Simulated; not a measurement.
# Ti2Pr2SnGe, PBE +U: a self-consistent calculation at fixed positions

Program: an electronic-structure code (development build), plane waves with its own PAW datasets. The cell is a crystal's, with a point defect. It was generated, and needn't be a real material.

## Input

Lengths are in Å, energies in eV and positions fractional. Keys for the starting density, mixing and convergence are left out.

```yaml
crystal:
  lattice:
    - [4.094688, 0.038686, -0.024049]
    - [0.038686, 4.133283, 0.019761]
    - [-0.045984, 0.037784, 7.993991]
  atoms:
    - { symbol: Ti, position: [0.752168, 0.260968, 0.013062] }
    - { symbol: Ti, position: [0.18627, 0.763887, 0.026968] }
    - { symbol: Pr, position: [0.274703, 0.364668, 0.647294] }
    - { symbol: Pr, position: [0.73721, 0.699206, 0.378426] }
    - { symbol: Sn, position: [0.271147, 0.175393, 0.237249] }
    - { symbol: Ge, position: [0.750444, 0.767491, 0.767914] }
kpoints:
  mp_grid: { grid: [5, 4, 3], shift: [0.5, 0.5, 0.5] }
magnetization:
  spin_polarized: false
scf:
  occupations: { method: fermi_dirac, width: 0.0156 }
hamiltonian:
  pseudopotentials: { kind: paw }
  xc: pbe
  hubbard:
    projectors: all-electron-ortho-atomic
    sites:
      - { species: Pr, l: f, u_eff: 4.03 }
      - { species: Ti, l: d, u_eff: 5.55 }
basis:
  ecutwfc: 420
```

## Result

- Free energy: -29174.6877 eV per cell, -4862.4480 eV per atom (its zero depends on the PAW datasets)
- Energy extrapolated to zero smearing: -29174.6864 eV per cell
- Valence electrons: 78
- k-points at the start of the run: 30
- Spin: not polarised

Electrons near each atom are the smooth valence density's integral over a sphere (radii in Å: Ti 1.40, Pr 1.40, Sn 1.40, Ge 1.40). The spheres may overlap, only waves up to 11 Å⁻¹ are summed, and the values aren't ionic charges.

| Atom | Electrons |
|---|---|
| Ti 1 | 10.83 |
| Ti 2 | 10.90 |
| Pr 3 | 10.50 |
| Pr 4 | 10.56 |
| Sn 5 | 12.78 |
| Ge 6 | 13.17 |

Eigenvalues of the Hubbard occupation matrices (for one spin):

- Ti 1 3d: 0.07 0.11 0.16 0.17 0.84
- Ti 2 3d: 0.10 0.12 0.17 0.26 0.69
- Pr 3 4f: 0.01 0.01 0.01 0.01 0.01 0.01 0.98
- Pr 4 4f: 0.01 0.01 0.01 0.01 0.01 0.01 0.98

Long-wave Fourier components of the smooth valence density, as its integral over the cell times exp(-iG·r), in electrons:

| h k l | d, Å | Re | Im |
|---|---|---|---|
| 0 0 1 | 7.993 | 9.35 | -1.23 |
| 0 1 0 | 4.133 | -1.73 | 3.75 |
| 1 0 0 | 4.094 | 0.42 | 1.92 |
| 0 0 2 | 3.997 | -5.86 | -3.20 |
| 0 1 1 | 3.686 | -4.42 | -6.79 |
| 1 0 -1 | 3.661 | 14.6 | 0.01 |
| 0 1 -1 | 3.657 | 14.5 | 4.25 |
| 1 0 1 | 3.627 | -5.92 | 0.52 |
| 1 1 0 | 2.936 | -11.8 | 2.08 |
| 0 1 2 | 2.887 | -14.4 | -0.23 |
| 1 -1 0 | 2.881 | 12.4 | -5.55 |
| 1 0 -2 | 2.877 | 18.4 | 1.37 |
| 0 1 -2 | 2.859 | 7.09 | -2.51 |
| 1 0 2 | 2.843 | -10.3 | 0.57 |

This state isn't known to be the ground state.
